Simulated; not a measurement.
# SiNi3Sm, r2SCAN: a self-consistent calculation at fixed positions

Program: an electronic-structure code (development build), plane waves with its own PAW datasets. The system is an isolated atom, molecule or cluster in a periodic box.

## Input

Lengths are in Å, energies in eV and positions fractional. Keys for the starting density, mixing and convergence are left out.

```yaml
crystal:
  lattice:
    - [13.816758, 0.0, 0.0]
    - [0.0, 13.816758, 0.0]
    - [0.0, 0.0, 13.816758]
  atoms:
    - { symbol: Si, position: [0.5, 0.5, 0.5] }
    - { symbol: Ni, position: [0.641018551, 0.5, 0.579741351] }
    - { symbol: Ni, position: [0.5, 0.641018551, 0.579741351] }
    - { symbol: Ni, position: [0.358981449, 0.5, 0.579741351] }
    - { symbol: Sm, position: [0.641018551, 0.641018551, 0.410797811] }
kpoints:
  mp_grid: { grid: [1, 1, 1], shift: [0.0, 0.0, 0.0] }
magnetization:
  spin_polarized: false
scf:
  occupations: { method: fermi_dirac }
hamiltonian:
  pseudopotentials: { kind: paw }
  xc: r2scan
basis:
  ecutwfc: 500
```

## Result

- Free energy: -26417.4861 eV per cell, -5283.4972 eV per atom (its zero depends on the PAW datasets)
- Energy extrapolated to zero smearing: -26417.2704 eV per cell
- Valence electrons: 74
- k-points at the start of the run: 1
- Spin: not polarised

Electrons near each atom are the smooth valence density's integral over a sphere (radii in Å: Si 1.40, Ni 1.38, Sm 1.40). The spheres may overlap, only waves up to 11 Å⁻¹ are summed, and the values aren't ionic charges.

| Atom | Electrons |
|---|---|
| Si 1 | 3.38 |
| Ni 2 | 17.27 |
| Ni 3 | 17.27 |
| Ni 4 | 17.19 |
| Sm 5 | 13.68 |

Long-wave Fourier components of the smooth valence density, as its integral over the cell times exp(-iG·r), in electrons:

| h k l | d, Å | Re | Im |
|---|---|---|---|
| 0 0 1 | 13.817 | -63.6 | 17.7 |
| 0 1 0 | 13.817 | -60.3 | 25.4 |
| 1 0 0 | 13.817 | -53.9 | 11.7 |
| 0 1 1 | 9.770 | 51.3 | -38.7 |
| 0 1 -1 | 9.770 | 52.7 | -4.30 |
| 1 0 1 | 9.770 | 52.2 | -23.8 |
| 1 0 -1 | 9.770 | 40.6 | 4.58 |
| 1 1 0 | 9.770 | 34.2 | -27.9 |
| 1 -1 0 | 9.770 | 51.5 | 13.5 |
| 1 1 1 | 7.977 | -30.7 | 40.6 |
| 1 1 -1 | 7.977 | -29.2 | 6.52 |
| 1 -1 1 | 7.977 | -50.6 | -3.30 |
| 1 -1 -1 | 7.977 | -37.8 | -20.0 |
| 0 0 2 | 6.908 | 36.9 | -30.5 |

This state isn't known to be the ground state.
